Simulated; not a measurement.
# PdF2, HSE06: a self-consistent calculation at fixed positions

Program: an electronic-structure code (development build), plane waves with its own PAW datasets. The system is an isolated atom, molecule or cluster in a periodic box.

## Input

Lengths are in Å, energies in eV and positions fractional. Keys for the starting density, mixing and convergence are left out.

```yaml
crystal:
  lattice:
    - [10.702479, 0.0, 0.0]
    - [0.0, 9.531634, 0.0]
    - [0.0, 0.0, 12.262405]
  atoms:
    - { symbol: Pd, position: [0.499811364, 0.495377043, 0.499565901] }
    - { symbol: F, position: [0.5804072, 0.528865341, 0.366215525] }
    - { symbol: F, position: [0.4195928, 0.471134659, 0.633784475] }
kpoints:
  mp_grid: { grid: [1, 1, 1], shift: [0, 0, 0] }
magnetization:
  spin_polarized: false
scf:
  occupations: { method: cold, width: 0.0437 }
hamiltonian:
  pseudopotentials: { kind: paw }
  xc: hse06
basis:
  ecutwfc: 420
```

## Result

- Free energy: -8587.3558 eV per cell, -2862.4519 eV per atom (its zero depends on the PAW datasets)
- Valence electrons: 32
- k-points at the start of the run: 1
- Spin: not polarised

Electrons near each atom are the smooth valence density's integral over a sphere (radii in Å: Pd 1.40, F 0.96). The spheres may overlap, only waves up to 11 Å⁻¹ are summed, and the values aren't ionic charges.

| Atom | Electrons |
|---|---|
| Pd 1 | 17.24 |
| F 2 | 6.72 |
| F 3 | 6.72 |

Long-wave Fourier components of the smooth valence density, as its integral over the cell times exp(-iG·r), in electrons:

| h k l | d, Å | Re | Im |
|---|---|---|---|
| 0 0 1 | 12.262 | -26.4 | -0.05 |
| 1 0 0 | 10.703 | -29.2 | -0.02 |
| 0 1 0 | 9.532 | -30.6 | -0.48 |
| 1 0 1 | 8.063 | 29.6 | 0.06 |
| 1 0 -1 | 8.063 | 19.3 | -0.03 |
| 0 1 1 | 7.526 | 27.2 | 0.51 |
| 0 1 -1 | 7.526 | 23.4 | 0.42 |
| 1 1 0 | 7.118 | 26.8 | 0.48 |
| 1 -1 0 | 7.118 | 29.2 | -0.45 |
| 1 1 1 | 6.156 | -29.1 | -0.51 |
| 1 1 -1 | 6.156 | -16.1 | -0.42 |
| 1 -1 1 | 6.156 | -27.5 | 0.39 |
| 1 -1 -1 | 6.156 | -21.0 | 0.47 |
| 0 0 2 | 6.131 | 13.9 | 0.09 |

This state isn't known to be the ground state.
